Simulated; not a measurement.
# S4InSbCd, PBE: a self-consistent calculation at fixed positions

Program: an electronic-structure code (development build), plane waves with its own PAW datasets. The cell is a known structure type with other elements put in, at an estimated volume. It was generated, and needn't be a real material.

## Input

Lengths are in Å, energies in eV and positions fractional. Keys for the starting density, mixing and convergence are left out.

```yaml
crystal:
  lattice:
    - [3.984539, 0.0, 0.0]
    - [-1.99227, 3.450713, 0.0]
    - [0.0, 0.0, 12.951026]
  atoms:
    - { symbol: S, position: [0.0, 0.0, 0.342] }
    - { symbol: S, position: [0.3333, 0.6667, 0.102] }
    - { symbol: In, position: [0.3333, 0.6667, 0.286] }
    - { symbol: Sb, position: [0.3333, 0.6667, 0.804] }
    - { symbol: Cd, position: [0.0, 0.0, 0.537] }
    - { symbol: S, position: [0.6667, 0.3333, 0.923] }
    - { symbol: S, position: [0.3333, 0.6667, 0.611] }
kpoints:
  mp_grid: { grid: [5, 5, 2], shift: [0.0, 0.0, 0.5] }
magnetization:
  spin_polarized: false
scf:
  occupations: { method: fermi_dirac }
  lower_state_search: "off"
hamiltonian:
  pseudopotentials: { kind: paw }
  xc: pbe
basis:
  ecutwfc: 420
```

## Result

- Free energy: -23944.6605 eV per cell, -3420.6658 eV per atom (its zero depends on the PAW datasets)
- Energy extrapolated to zero smearing: -23944.6029 eV per cell
- Valence electrons: 72
- k-points at the start of the run: 15
- Spin: not polarised

Electrons near each atom are the smooth valence density's integral over a sphere (radii in Å: S 1.32, In 1.40, Sb 1.40, Cd 1.40). The spheres may overlap, only waves up to 11 Å⁻¹ are summed, and the values aren't ionic charges.

| Atom | Electrons |
|---|---|
| S 1 | 5.53 |
| S 2 | 5.08 |
| In 3 | 11.70 |
| Sb 4 | 12.92 |
| Cd 5 | 18.84 |
| S 6 | 5.04 |
| S 7 | 5.47 |

Long-wave Fourier components of the smooth valence density, as its integral over the cell times exp(-iG·r), in electrons:

| h k l | d, Å | Re | Im |
|---|---|---|---|
| 0 0 1 | 12.951 | -14.7 | 4.00 |
| 0 0 2 | 6.476 | -0.82 | 3.65 |
| 0 0 3 | 4.317 | -11.0 | 14.9 |
| 0 1 0 | 3.451 | 4.01 | 18.6 |
| 1 0 0 | 3.451 | 4.01 | -18.6 |
| 1 -1 0 | 3.451 | 4.00 | 18.6 |
| 0 1 1 | 3.334 | -17.4 | -1.81 |
| 0 1 -1 | 3.334 | -17.9 | -0.53 |
| 1 0 1 | 3.334 | -17.9 | 0.53 |
| 1 0 -1 | 3.334 | -17.4 | 1.81 |
| 1 -1 1 | 3.334 | -17.4 | -1.81 |
| 1 -1 -1 | 3.334 | -17.9 | -0.53 |
| 0 0 4 | 3.238 | 6.82 | -28.9 |
| 0 1 2 | 3.045 | 15.3 | -18.7 |

This state isn't known to be the ground state.
